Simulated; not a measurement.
# Sr4Cd2As4P2Tl2O8, r2SCAN: a self-consistent calculation at fixed positions

Program: an electronic-structure code (development build), plane waves with its own PAW datasets. The cell is a stack of two films. It was generated, and needn't be a real material.

## Input

Lengths are in Å, energies in eV and positions fractional. Keys for the starting density, mixing and convergence are left out.

```yaml
crystal:
  lattice:
    - [4.566911, 0.004695, 0.001829]
    - [-0.007421, -7.193056, -0.007536]
    - [0.0052, 0.013557, 12.922211]
  atoms:
    - { symbol: Sr, position: [0.588472, 0.382731, 0.090534] }
    - { symbol: Sr, position: [0.05381, 0.877507, 0.215623] }
    - { symbol: Sr, position: [0.079824, 0.726011, 0.507167] }
    - { symbol: Sr, position: [0.117433, 0.210186, 0.418525] }
    - { symbol: Cd, position: [0.584828, 0.545852, 0.350039] }
    - { symbol: Cd, position: [0.564831, 0.066311, 0.58362] }
    - { symbol: As, position: [0.588938, 0.921818, 0.379123] }
    - { symbol: As, position: [0.600361, 0.443868, 0.552458] }
    - { symbol: As, position: [0.589881, 0.972085, 0.050441] }
    - { symbol: As, position: [0.076017, 0.437612, 0.251612] }
    - { symbol: P, position: [0.412506, 0.310675, 0.817109] }
    - { symbol: P, position: [0.73751, 0.823479, 0.71979] }
    - { symbol: Tl, position: [0.857673, 0.584172, 0.946138] }
    - { symbol: Tl, position: [0.919632, 0.095473, 0.940106] }
    - { symbol: O, position: [0.662256, 0.333048, 0.86696] }
    - { symbol: O, position: [0.44892, 0.818309, 0.680399] }
    - { symbol: O, position: [0.756811, 0.839886, 0.819821] }
    - { symbol: O, position: [0.325808, 0.312862, 0.687134] }
    - { symbol: O, position: [0.186244, 0.516782, 0.850293] }
    - { symbol: O, position: [0.865735, 0.025487, 0.688714] }
    - { symbol: O, position: [0.878124, 0.675465, 0.686042] }
    - { symbol: O, position: [0.226448, 0.132502, 0.829911] }
kpoints:
  mp_grid: { grid: [4, 3, 2], shift: [0.0, 0.0, 0.0] }
magnetization:
  spin_polarized: false
scf:
  occupations: { method: fermi_dirac }
  lower_state_search: "off"
hamiltonian:
  pseudopotentials: { kind: paw }
  xc: r2scan
basis:
  ecutwfc: 500
```

## Result

- Free energy: -79195.7639 eV per cell, -3599.8075 eV per atom (its zero depends on the PAW datasets)
- Energy extrapolated to zero smearing: -79195.6547 eV per cell
- Valence electrons: 224
- k-points at the start of the run: 14
- Spin: not polarised

Electrons near each atom are the smooth valence density's integral over a sphere (radii in Å: Sr 1.40, Cd 1.40, As 1.40, P 1.39, Tl 1.40, O 0.95). The spheres may overlap, only waves up to 11 Å⁻¹ are summed, and the values aren't ionic charges.

| Atom | Electrons |
|---|---|
| Sr 1 | 8.15 |
| Sr 2 | 8.03 |
| Sr 3 | 8.08 |
| Sr 4 | 8.16 |
| Cd 5 | 18.85 |
| Cd 6 | 19.03 |
| As 7 | 14.20 |
| As 8 | 13.90 |
| As 9 | 14.33 |
| As 10 | 14.20 |
| P 11 | 9.12 |
| P 12 | 13.10 |
| Tl 13 | 11.55 |
| Tl 14 | 11.57 |
| O 15 | 6.22 |
| O 16 | 6.06 |
| O 17 | 6.22 |
| O 18 | 5.62 |
| O 19 | 5.69 |
| O 20 | 5.89 |
| O 21 | 6.18 |
| O 22 | 5.90 |

Long-wave Fourier components of the smooth valence density, as its integral over the cell times exp(-iG·r), in electrons:

| h k l | d, Å | Re | Im |
|---|---|---|---|
| 0 0 1 | 12.922 | -18.9 | 10.2 |
| 0 1 0 | 7.193 | 1.38 | -3.10 |
| 0 0 2 | 6.461 | 6.07 | 14.0 |
| 0 1 -1 | 6.290 | -3.37 | -24.0 |
| 0 1 1 | 6.279 | 9.52 | 11.5 |
| 0 1 -2 | 4.812 | 16.2 | 11.4 |
| 0 1 2 | 4.802 | 10.7 | -27.8 |
| 1 0 0 | 4.567 | -26.1 | 37.9 |
| 0 0 3 | 4.307 | 21.0 | 15.7 |
| 1 0 1 | 4.307 | 20.5 | 1.45 |
| 1 0 -1 | 4.305 | 33.1 | 4.87 |
| 1 -1 0 | 3.859 | 5.41 | 2.65 |
| 1 1 0 | 3.852 | -23.5 | 14.0 |
| 1 0 2 | 3.731 | -18.0 | 34.9 |

This state isn't known to be the ground state.
